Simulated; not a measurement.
# Ni2Sb2Ba, a composed functional: a self-consistent calculation at fixed positions

Program: an electronic-structure code (development build), plane waves with its own PAW datasets. The cell is a known structure type with other elements put in, then strained and with its atoms displaced. It was generated, and needn't be a real material.

## Input

Lengths are in Å, energies in eV and positions fractional. Keys for the starting density, mixing and convergence are left out.

```yaml
crystal:
  lattice:
    - [2.340521, 4.083338, 0.000221]
    - [-2.321454, 4.07233, 0.006124]
    - [-0.010025, 0.006221, 7.909683]
  atoms:
    - { symbol: Ni, position: [0.330829, 0.338912, 0.617302] }
    - { symbol: Ni, position: [0.656392, 0.688832, 0.366939] }
    - { symbol: Sb, position: [0.30623, 0.35713, 0.271241] }
    - { symbol: Sb, position: [0.647833, 0.683497, 0.735901] }
    - { symbol: Ba, position: [0.983578, 0.006311, 0.001421] }
kpoints:
  mp_grid: { grid: [5, 5, 3], shift: [0.0, 0.0, 0.5] }
magnetization:
  spin_polarized: false
scf:
  occupations: { method: gaussian, width: 0.0481 }
  lower_state_search: "off"
hamiltonian:
  pseudopotentials: { kind: paw }
  xc: { exchange: r2scan, correlation: pbe }
basis:
  ecutwfc: 500
```

## Result

- Free energy: -30650.6375 eV per cell, -6130.1275 eV per atom (its zero depends on the PAW datasets)
- Energy extrapolated to zero smearing: -30650.6327 eV per cell
- Valence electrons: 76
- k-points at the start of the run: 38
- Spin: not polarised

Electrons near each atom are the smooth valence density's integral over a sphere (radii in Å: Ni 1.38, Sb 1.40, Ba 1.40). The spheres may overlap, only waves up to 11 Å⁻¹ are summed, and the values aren't ionic charges.

| Atom | Electrons |
|---|---|
| Ni 1 | 17.09 |
| Ni 2 | 17.09 |
| Sb 3 | 13.08 |
| Sb 4 | 13.02 |
| Ba 5 | 7.35 |

Long-wave Fourier components of the smooth valence density, as its integral over the cell times exp(-iG·r), in electrons:

| h k l | d, Å | Re | Im |
|---|---|---|---|
| 0 0 1 | 7.910 | -19.1 | -1.21 |
| 1 1 0 | 4.078 | -21.8 | 0.91 |
| 1 0 0 | 4.056 | -21.0 | -1.59 |
| 0 1 0 | 4.039 | -19.8 | 2.44 |
| 0 0 2 | 3.955 | -16.1 | 0.83 |
| 1 1 1 | 3.627 | 16.3 | 0.13 |
| 1 1 -1 | 3.622 | 16.6 | -3.09 |
| 1 0 -1 | 3.611 | 16.1 | 3.70 |
| 1 0 1 | 3.607 | 16.3 | 0.95 |
| 0 1 1 | 3.602 | 16.4 | 1.17 |
| 0 1 -1 | 3.593 | 13.7 | -0.82 |
| 1 1 2 | 2.841 | 30.8 | 1.15 |
| 1 1 -2 | 2.837 | -7.69 | 4.24 |
| 1 0 -2 | 2.833 | 30.2 | -0.10 |

This state isn't known to be the ground state.
